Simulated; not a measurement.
# SbTe, a composed functional: a self-consistent calculation at fixed positions

Program: an electronic-structure code (development build), plane waves with its own PAW datasets. The cell is a crystal's, with a point defect. It was generated, and needn't be a real material.

## Input

Lengths are in Å, energies in eV and positions fractional. Keys for the starting density, mixing and convergence are left out.

```yaml
crystal:
  lattice:
    - [-0.083166, 3.139369, 3.086053]
    - [3.121495, -0.050413, 3.0533]
    - [3.086033, 3.071154, -0.014951]
  atoms:
    - { symbol: Sb, position: [0.088359, 0.954857, 0.951679] }
    - { symbol: Te, position: [0.444913, 0.414469, 0.482735] }
kpoints:
  mp_grid: { grid: [5, 5, 5], shift: [0.0, 0.5, 0.5] }
magnetization:
  spin_polarized: false
scf:
  occupations: { method: fermi_dirac }
  lower_state_search: "off"
hamiltonian:
  pseudopotentials: { kind: paw }
  xc: { exchange: rpbe, correlation: pbe }
basis:
  ecutwfc: 420
```

## Result

- Free energy: -13480.9954 eV per cell, -6740.4977 eV per atom (its zero depends on the PAW datasets)
- Energy extrapolated to zero smearing: -13480.9729 eV per cell
- Valence electrons: 31
- k-points at the start of the run: 63
- Spin: not polarised

Electrons near each atom are the smooth valence density's integral over a sphere (radii in Å: Sb 1.40, Te 1.40). The spheres may overlap, only waves up to 11 Å⁻¹ are summed, and the values aren't ionic charges.

| Atom | Electrons |
|---|---|
| Sb 1 | 13.15 |
| Te 2 | 14.18 |

Long-wave Fourier components of the smooth valence density, as its integral over the cell times exp(-iG·r), in electrons:

| h k l | d, Å | Re | Im |
|---|---|---|---|
| 1 0 0 | 3.669 | -1.55 | -9.08 |
| 0 1 0 | 3.618 | 0.47 | -2.70 |
| 0 0 1 | 3.566 | -1.04 | 1.86 |
| 1 1 1 | 3.543 | 4.16 | -8.57 |
| 0 1 1 | 3.143 | 15.4 | 10.9 |
| 1 0 1 | 3.129 | 17.6 | 2.00 |
| 1 1 0 | 3.077 | 14.8 | 5.03 |
| 1 -1 0 | 2.261 | 11.4 | -6.34 |
| 1 0 -1 | 2.216 | 10.9 | -3.37 |
| 2 1 1 | 2.200 | 7.19 | 3.30 |
| 0 1 -1 | 2.188 | 12.7 | 2.69 |
| 1 2 1 | 2.182 | 6.42 | 8.69 |
| 1 1 2 | 2.177 | 9.11 | 8.07 |
| 1 -1 -1 | 1.920 | -3.15 | -3.46 |

This state isn't known to be the ground state.
